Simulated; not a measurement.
# Cs4Si2P4, a composed functional: a self-consistent calculation at fixed positions

Program: an electronic-structure code (development build), plane waves with its own PAW datasets. The cell is a known structure type with other elements put in, at an estimated volume, with no exact symmetry. It was generated, and needn't be a real material.

## Input

Lengths are in Å, energies in eV and positions fractional. Keys for the starting density, mixing and convergence are left out.

```yaml
crystal:
  lattice:
    - [0.00109082, 0.00192695, 6.26783351]
    - [7.08164037, -3.7411601, 3.13400017]
    - [7.12538279, 3.82603684, -3.13151251]
  atoms:
    - { symbol: Cs, position: [0.34046, 0.008838, 0.687979] }
    - { symbol: Cs, position: [0.657084, 0.989559, 0.307961] }
    - { symbol: Cs, position: [0.170689, 0.683868, 0.016899] }
    - { symbol: Cs, position: [0.828304, 0.308323, 0.983077] }
    - { symbol: Si, position: [0.247608, 0.496148, 0.504507] }
    - { symbol: Si, position: [0.768669, 0.497838, 0.507871] }
    - { symbol: P, position: [0.339401, 0.745445, 0.432995] }
    - { symbol: P, position: [0.664052, 0.257729, 0.565762] }
    - { symbol: P, position: [0.147192, 0.437712, 0.736915] }
    - { symbol: P, position: [0.847424, 0.553967, 0.262406] }
kpoints:
  mp_grid: { grid: [4, 3, 3], shift: [0.0, 0.0, 0.0] }
magnetization:
  spin_polarized: false
scf:
  occupations: { method: fermi_dirac }
  lower_state_search: "off"
hamiltonian:
  pseudopotentials: { kind: paw }
  xc: { exchange: pbe, correlation: lyp }
basis:
  ecutwfc: 420
```

## Result

- Free energy: -26969.5164 eV per cell, -2696.9516 eV per atom (its zero depends on the PAW datasets)
- Energy extrapolated to zero smearing: -26969.5160 eV per cell
- Valence electrons: 64
- k-points at the start of the run: 19
- Spin: not polarised

Electrons near each atom are the smooth valence density's integral over a sphere (radii in Å: Cs 1.40, Si 1.40, P 1.39). The spheres may overlap, only waves up to 11 Å⁻¹ are summed, and the values aren't ionic charges.

| Atom | Electrons |
|---|---|
| Cs 1 | 6.69 |
| Cs 2 | 6.69 |
| Cs 3 | 6.69 |
| Cs 4 | 6.69 |
| Si 5 | 3.54 |
| Si 6 | 3.65 |
| P 7 | 4.51 |
| P 8 | 4.54 |
| P 9 | 4.70 |
| P 10 | 4.58 |

Long-wave Fourier components of the smooth valence density, as its integral over the cell times exp(-iG·r), in electrons:

| h k l | d, Å | Re | Im |
|---|---|---|---|
| 0 1 1 | 7.103 | 5.49 | -0.20 |
| 0 0 1 | 6.713 | -5.93 | 0.13 |
| 0 1 0 | 6.647 | -5.79 | -0.37 |
| 1 1 0 | 5.735 | 0.40 | -0.30 |
| 1 0 -1 | 5.734 | -0.69 | -0.12 |
| 1 0 0 | 4.829 | 0.00 | 0.06 |
| 1 1 -1 | 4.826 | 0.57 | 0.46 |
| 0 1 2 | 4.036 | -11.9 | 0.13 |
| 1 1 1 | 4.008 | 7.08 | 0.37 |
| 1 0 -2 | 4.005 | 6.63 | -0.08 |
| 0 2 1 | 3.993 | -12.2 | -0.71 |
| 1 -1 -1 | 3.979 | -5.56 | 0.18 |
| 1 2 0 | 3.978 | -5.90 | -0.27 |
| 0 1 -1 | 3.784 | -8.03 | 0.12 |

This state isn't known to be the ground state.
